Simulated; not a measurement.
# Ir3ErB2, PBE: a self-consistent calculation at fixed positions

Program: an electronic-structure code (development build), plane waves with its own PAW datasets. The cell is a known structure type with other elements put in, then strained and with its atoms displaced. It was generated, and needn't be a real material.

## Input

Lengths are in Å, energies in eV and positions fractional. Keys for the starting density, mixing and convergence are left out.

```yaml
crystal:
  lattice:
    - [2.789566, 4.845873, 0.039835]
    - [-2.762372, 4.830173, 0.01045]
    - [0.01741, 0.017201, 3.304421]
  atoms:
    - { symbol: Ir, position: [0.495622, 0.505003, 0.475476] }
    - { symbol: Ir, position: [0.481266, 0.003861, 0.504655] }
    - { symbol: Ir, position: [0.99442, 0.507281, 0.494864] }
    - { symbol: Er, position: [0.994182, 0.013129, 0.992404] }
    - { symbol: B, position: [0.316763, 0.327746, 0.997502] }
    - { symbol: B, position: [0.670393, 0.653114, 0.977616] }
kpoints:
  mp_grid: { grid: [4, 4, 5], shift: [0.0, 0.0, 0.0] }
magnetization:
  spin_polarized: false
scf:
  occupations: { method: fermi_dirac }
  lower_state_search: "off"
hamiltonian:
  pseudopotentials: { kind: paw }
  xc: pbe
basis:
  ecutwfc: 420
```

## Result

- Free energy: -48206.9742 eV per cell, -8034.4957 eV per atom (its zero depends on the PAW datasets)
- Energy extrapolated to zero smearing: -48206.6455 eV per cell
- Valence electrons: 79
- k-points at the start of the run: 42
- Spin: not polarised

Electrons near each atom are the smooth valence density's integral over a sphere (radii in Å: Ir 1.40, Er 1.40, B 1.15). The spheres may overlap, only waves up to 11 Å⁻¹ are summed, and the values aren't ionic charges.

| Atom | Electrons |
|---|---|
| Ir 1 | 16.05 |
| Ir 2 | 16.08 |
| Ir 3 | 16.12 |
| Er 4 | 19.94 |
| B 5 | 2.85 |
| B 6 | 2.87 |

Long-wave Fourier components of the smooth valence density, as its integral over the cell times exp(-iG·r), in electrons:

| h k l | d, Å | Re | Im |
|---|---|---|---|
| 1 1 0 | 4.838 | 2.32 | -2.27 |
| 1 0 0 | 4.827 | 2.74 | -0.92 |
| 0 1 0 | 4.804 | 2.29 | -0.93 |
| 0 0 1 | 3.304 | -13.9 | -0.71 |
| 2 1 0 | 2.796 | 6.50 | 1.69 |
| 1 2 0 | 2.782 | 6.59 | -2.18 |
| 1 -1 0 | 2.776 | 6.71 | 0.05 |
| 1 0 1 | 2.745 | 21.3 | 2.84 |
| 1 1 1 | 2.742 | 21.7 | -0.78 |
| 0 1 -1 | 2.727 | 21.2 | -4.16 |
| 0 1 1 | 2.717 | 21.1 | 0.82 |
| 1 1 -1 | 2.715 | 21.1 | 0.86 |
| 1 0 -1 | 2.708 | 21.4 | 0.04 |
| 2 2 0 | 2.419 | 34.5 | -0.12 |

This state isn't known to be the ground state.
